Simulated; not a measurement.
# B3Pd6Nd3, PBE: a self-consistent calculation at fixed positions

Program: an electronic-structure code (development build), plane waves with its own PAW datasets. The cell is a known structure type with other elements put in, then strained and with its atoms displaced. It was generated, and needn't be a real material.

## Input

Lengths are in Å, energies in eV and positions fractional. Keys for the starting density, mixing and convergence are left out.

```yaml
crystal:
  lattice:
    - [2.601849, 4.809235, 0.054787]
    - [-2.526663, 4.765826, -0.004226]
    - [0.08573, 0.042407, 8.130565]
  atoms:
    - { symbol: B, position: [0.495583, 0.518908, 0.497432] }
    - { symbol: B, position: [0.495613, 0.006018, 0.82031] }
    - { symbol: B, position: [0.991766, 0.522616, 0.174998] }
    - { symbol: Pd, position: [0.14626, 0.154771, 0.997483] }
    - { symbol: Pd, position: [0.843595, 0.302217, 0.334178] }
    - { symbol: Pd, position: [0.718706, 0.153022, 0.669405] }
    - { symbol: Pd, position: [0.85551, 0.854167, 0.010279] }
    - { symbol: Pd, position: [0.15307, 0.709451, 0.337542] }
    - { symbol: Pd, position: [0.300021, 0.853828, 0.674411] }
    - { symbol: Nd, position: [0.493362, 0.519401, 0.982809] }
    - { symbol: Nd, position: [0.497525, 0.97088, 0.328699] }
    - { symbol: Nd, position: [0.985851, 0.519186, 0.666034] }
kpoints:
  mp_grid: { grid: [4, 4, 3], shift: [0.0, 0.5, 0.5] }
magnetization:
  spin_polarized: false
scf:
  occupations: { method: fermi_dirac }
  lower_state_search: "off"
hamiltonian:
  pseudopotentials: { kind: paw }
  xc: pbe
basis:
  ecutwfc: 420
```

## Result

- Free energy: -64299.5895 eV per cell, -5358.2991 eV per atom (its zero depends on the PAW datasets)
- Energy extrapolated to zero smearing: -64298.6592 eV per cell
- Valence electrons: 159
- k-points at the start of the run: 24
- Spin: not polarised

Electrons near each atom are the smooth valence density's integral over a sphere (radii in Å: B 1.15, Pd 1.40, Nd 1.40). The spheres may overlap, only waves up to 11 Å⁻¹ are summed, and the values aren't ionic charges.

| Atom | Electrons |
|---|---|
| B 1 | 3.09 |
| B 2 | 2.93 |
| B 3 | 2.96 |
| Pd 4 | 17.48 |
| Pd 5 | 17.53 |
| Pd 6 | 17.50 |
| Pd 7 | 17.49 |
| Pd 8 | 17.56 |
| Pd 9 | 17.63 |
| Nd 10 | 11.60 |
| Nd 11 | 11.59 |
| Nd 12 | 11.58 |

Long-wave Fourier components of the smooth valence density, as its integral over the cell times exp(-iG·r), in electrons:

| h k l | d, Å | Re | Im |
|---|---|---|---|
| 0 0 1 | 8.129 | 0.36 | 1.11 |
| 1 1 0 | 4.787 | 17.3 | -4.19 |
| 1 0 0 | 4.551 | 15.3 | 0.84 |
| 0 1 0 | 4.490 | 14.3 | 4.03 |
| 1 1 1 | 4.143 | -11.3 | 2.42 |
| 1 1 -1 | 4.106 | -12.1 | -0.57 |
| 0 0 2 | 4.064 | -1.97 | 1.68 |
| 1 0 1 | 4.012 | 5.64 | -10.4 |
| 0 1 -1 | 3.954 | 4.36 | -9.16 |
| 1 0 -1 | 3.930 | 4.91 | 8.03 |
| 0 1 1 | 3.906 | 8.03 | 7.65 |
| 1 1 2 | 3.114 | -2.32 | 4.59 |
| 1 1 -2 | 3.083 | -8.17 | -1.21 |
| 1 0 2 | 3.069 | 7.04 | 0.05 |

This state isn't known to be the ground state.
